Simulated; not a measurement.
# Fe2O6La2, r2SCAN: a self-consistent calculation at fixed positions

Program: an electronic-structure code (development build), plane waves with its own PAW datasets. The cell matches entry 1542144 of the Crystallography Open Database, at 0.987 times its volume per atom.

## Input

Lengths are in Å, energies in eV and positions fractional. Keys for the starting density, mixing and convergence are left out.

```yaml
crystal:
  lattice:
    - [3.87351074, 3.87351074, 0.0]
    - [3.87351074, -3.87351074, 0.0]
    - [0.0, 0.0, 3.87351074]
  atoms:
    - { symbol: Fe, position: [0.0, 0.5, 0.5], spin: 4.0 }
    - { symbol: Fe, position: [0.5, 0.0, 0.5], spin: -4.0 }
    - { symbol: O, position: [0.0, 0.5, 0.0] }
    - { symbol: O, position: [0.5, 0.0, 0.0] }
    - { symbol: O, position: [0.25, 0.75, 0.5] }
    - { symbol: O, position: [0.75, 0.25, 0.5] }
    - { symbol: O, position: [0.25, 0.25, 0.5] }
    - { symbol: O, position: [0.75, 0.75, 0.5] }
    - { symbol: La, position: [0.0, 0.0, 0.0] }
    - { symbol: La, position: [0.5, 0.5, 0.0] }
kpoints:
  mp_grid: { grid: [4, 4, 5], shift: [0.0, 0.0, 0.5] }
magnetization:
  spin_polarized: true
scf:
  occupations: { method: fermi_dirac }
hamiltonian:
  pseudopotentials: { kind: paw }
  xc: r2scan
basis:
  ecutwfc: 500
```

## Result

- Free energy: -24923.9534 eV per cell, -2492.3953 eV per atom (its zero depends on the PAW datasets)
- Energy extrapolated to zero smearing: -24923.9426 eV per cell
- Valence electrons: 90
- k-points at the start of the run: 18
- Spin: collinear
- Total spin moment of the cell: about 0.0 μB

Electrons near each atom are the smooth valence density's integral over a sphere (radii in Å: Fe 1.40, O 0.95, La 1.40). The spheres may overlap, only waves up to 11 Å⁻¹ are summed, and the values aren't ionic charges. The spin moments are the program's own, from other spheres that don't overlap.

| Atom | Electrons | Spin moment, μB |
|---|---|---|
| Fe 1 | 16.57 | 3.75 |
| Fe 2 | 16.57 | -3.75 |
| O 3 | 5.79 | 0.19 |
| O 4 | 5.79 | -0.19 |
| O 5 | 5.78 | 0.00 |
| O 6 | 5.78 | 0.00 |
| O 7 | 5.78 | 0.00 |
| O 8 | 5.78 | 0.00 |
| La 9 | 8.05 | 0.00 |
| La 10 | 8.05 | 0.00 |

Long-wave Fourier components of the smooth valence density, as the integral over the cell of the density times exp(-iG·r), in electrons:

| h k l | d, Å | Re | Im |
|---|---|---|---|
| 0 0 1 | 3.873 | -24.2 | 0.00 |
| 1 1 0 | 3.873 | -24.2 | 0.00 |
| 1 -1 0 | 3.873 | -24.2 | 0.00 |
| 0 2 0 | 2.739 | 19.5 | 0.00 |
| 1 1 1 | 2.739 | 19.5 | 0.00 |
| 1 1 -1 | 2.739 | 19.5 | 0.00 |
| 1 -1 1 | 2.739 | 19.5 | 0.00 |
| 1 -1 -1 | 2.739 | 19.5 | 0.00 |
| 2 0 0 | 2.739 | 19.5 | 0.00 |
| 0 2 1 | 2.236 | 6.90 | 0.00 |
| 0 2 -1 | 2.236 | 6.90 | 0.00 |
| 2 0 1 | 2.236 | 6.90 | 0.00 |
| 2 0 -1 | 2.236 | 6.90 | 0.00 |
| 0 0 2 | 1.937 | 36.2 | 0.00 |

This state isn't known to be the ground state.
